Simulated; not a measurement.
# Bi2S2Te, r2SCAN: a self-consistent calculation at fixed positions

Program: an electronic-structure code (development build), plane waves with its own PAW datasets. The cell is a known structure type with other elements put in, at an estimated volume, with no exact symmetry. It was generated, and needn't be a real material.

## Input

Lengths are in Å, energies in eV and positions fractional. Keys for the starting density, mixing and convergence are left out.

```yaml
crystal:
  lattice:
    - [4.28331636, 0.05388468, -0.09749142]
    - [-2.09499276, 3.56857673, 0.10846815]
    - [-2.35246456, 1.33168362, 9.43589096]
  atoms:
    - { symbol: Bi, position: [0.431062, 0.618582, 0.188006] }
    - { symbol: Bi, position: [0.62044, 0.382792, 0.824486] }
    - { symbol: S, position: [0.191193, 0.777662, 0.633384] }
    - { symbol: S, position: [0.768855, 0.221971, 0.364644] }
    - { symbol: Te, position: [0.974697, 0.017435, 0.0131] }
kpoints:
  mp_grid: { grid: [5, 5, 2], shift: [0.5, 0.0, 0.5] }
magnetization:
  spin_polarized: false
scf:
  occupations: { method: cold, width: 0.091 }
  lower_state_search: "off"
hamiltonian:
  pseudopotentials: { kind: paw }
  xc: r2scan
basis:
  ecutwfc: 500
```

## Result

- Free energy: -33627.7773 eV per cell, -6725.5555 eV per atom (its zero depends on the PAW datasets)
- Energy extrapolated to zero smearing: -33627.7773 eV per cell
- Valence electrons: 58
- k-points at the start of the run: 25
- Spin: not polarised

Electrons near each atom are the smooth valence density's integral over a sphere (radii in Å: Bi 1.40, S 1.32, Te 1.40). The spheres may overlap, only waves up to 11 Å⁻¹ are summed, and the values aren't ionic charges.

| Atom | Electrons |
|---|---|
| Bi 1 | 12.74 |
| Bi 2 | 12.70 |
| S 3 | 5.00 |
| S 4 | 5.07 |
| Te 5 | 14.36 |

Long-wave Fourier components of the smooth valence density, as its integral over the cell times exp(-iG·r), in electrons:

| h k l | d, Å | Re | Im |
|---|---|---|---|
| 0 0 1 | 9.355 | 18.9 | -1.71 |
| 0 0 2 | 4.678 | -3.10 | -0.95 |
| 1 0 0 | 3.677 | -2.93 | 4.43 |
| 1 -1 -1 | 3.631 | -2.34 | 5.64 |
| 1 0 -1 | 3.617 | 7.60 | 1.52 |
| 0 1 0 | 3.549 | -1.74 | -1.13 |
| 0 1 1 | 3.510 | 10.4 | -2.30 |
| 1 -1 0 | 3.469 | 8.39 | 1.45 |
| 1 -1 -2 | 3.306 | -2.90 | 5.85 |
| 1 0 1 | 3.255 | -0.85 | 4.13 |
| 0 1 -1 | 3.154 | -1.86 | -0.79 |
| 1 0 -2 | 3.135 | 30.2 | 2.43 |
| 0 0 3 | 3.119 | -1.55 | -0.45 |
| 0 1 2 | 3.075 | 30.3 | -3.86 |

This state isn't known to be the ground state.
